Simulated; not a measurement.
# Sb4Ni2Se10, a composed functional: a self-consistent calculation at fixed positions

Program: an electronic-structure code (development build), plane waves with its own PAW datasets. The cell is disordered. It was generated, and needn't be a real material.

## Input

Lengths are in Å, energies in eV and positions fractional. Keys for the starting density, mixing and convergence are left out.

```yaml
crystal:
  lattice:
    - [6.94994, 0.193846, -1.748496]
    - [-0.844775, 9.292252, 0.586942]
    - [0.408032, 0.480956, 6.138628]
  atoms:
    - { symbol: Sb, position: [0.284065, 0.064295, 0.878187] }
    - { symbol: Sb, position: [0.636621, 0.361726, 0.902073] }
    - { symbol: Sb, position: [0.619011, 0.659623, 0.593719] }
    - { symbol: Sb, position: [0.84451, 0.394148, 0.395484] }
    - { symbol: Ni, position: [0.575291, 0.882582, 0.185337] }
    - { symbol: Ni, position: [0.163687, 0.803327, 0.305367] }
    - { symbol: Se, position: [0.87994, 0.15112, 0.772212] }
    - { symbol: Se, position: [0.954815, 0.856921, 0.741514] }
    - { symbol: Se, position: [0.329495, 0.74724, 0.840376] }
    - { symbol: Se, position: [0.449309, 0.512206, 0.200496] }
    - { symbol: Se, position: [0.004834, 0.549417, 0.788309] }
    - { symbol: Se, position: [0.150128, 0.303552, 0.080146] }
    - { symbol: Se, position: [0.872945, 0.104233, 0.248074] }
    - { symbol: Se, position: [0.792916, 0.663946, 0.074698] }
    - { symbol: Se, position: [0.552523, 0.974106, 0.607831] }
    - { symbol: Se, position: [0.267592, 0.347829, 0.575843] }
kpoints:
  mp_grid: { grid: [3, 2, 3], shift: [0.0, 0.0, 0.0] }
magnetization:
  spin_polarized: false
scf:
  occupations: { method: gaussian, width: 0.2109 }
  lower_state_search: "off"
hamiltonian:
  pseudopotentials: { kind: paw }
  xc: { exchange: { pbe: 0.47, rpw86: 0.53 }, correlation: pbe }
basis:
  ecutwfc: 420
```

## Result

- Free energy: -92613.3438 eV per cell, -5788.3340 eV per atom (its zero depends on the PAW datasets)
- Energy extrapolated to zero smearing: -92613.1812 eV per cell
- Valence electrons: 256
- k-points at the start of the run: 10
- Spin: not polarised

Electrons near each atom are the smooth valence density's integral over a sphere (radii in Å: Sb 1.40, Ni 1.38, Se 1.40). The spheres may overlap, only waves up to 11 Å⁻¹ are summed, and the values aren't ionic charges.

| Atom | Electrons |
|---|---|
| Sb 1 | 12.83 |
| Sb 2 | 12.90 |
| Sb 3 | 12.88 |
| Sb 4 | 12.86 |
| Ni 5 | 17.01 |
| Ni 6 | 16.83 |
| Se 7 | 14.78 |
| Se 8 | 14.73 |
| Se 9 | 14.74 |
| Se 10 | 14.78 |
| Se 11 | 14.80 |
| Se 12 | 14.74 |
| Se 13 | 14.71 |
| Se 14 | 14.79 |
| Se 15 | 14.73 |
| Se 16 | 14.76 |

Long-wave Fourier components of the smooth valence density, as its integral over the cell times exp(-iG·r), in electrons:

| h k l | d, Å | Re | Im |
|---|---|---|---|
| 0 1 0 | 9.251 | -2.20 | 15.1 |
| 1 0 0 | 7.046 | 5.65 | 9.47 |
| 0 0 1 | 6.028 | 18.0 | 13.1 |
| 1 -1 0 | 5.757 | 0.57 | 20.7 |
| 1 1 0 | 5.466 | -1.48 | -17.6 |
| 0 1 1 | 5.361 | -0.23 | 4.87 |
| 1 0 -1 | 5.016 | -1.89 | -13.2 |
| 0 1 -1 | 4.789 | -6.01 | -5.35 |
| 1 -1 -1 | 4.695 | -9.62 | -2.01 |
| 0 2 0 | 4.626 | -8.53 | 19.9 |
| 1 0 1 | 4.242 | 8.30 | 5.95 |
| 1 1 -1 | 4.171 | 7.39 | 1.30 |
| 1 -2 0 | 3.966 | -43.5 | 32.2 |
| 1 1 1 | 3.937 | -7.86 | -19.2 |

This state isn't known to be the ground state.
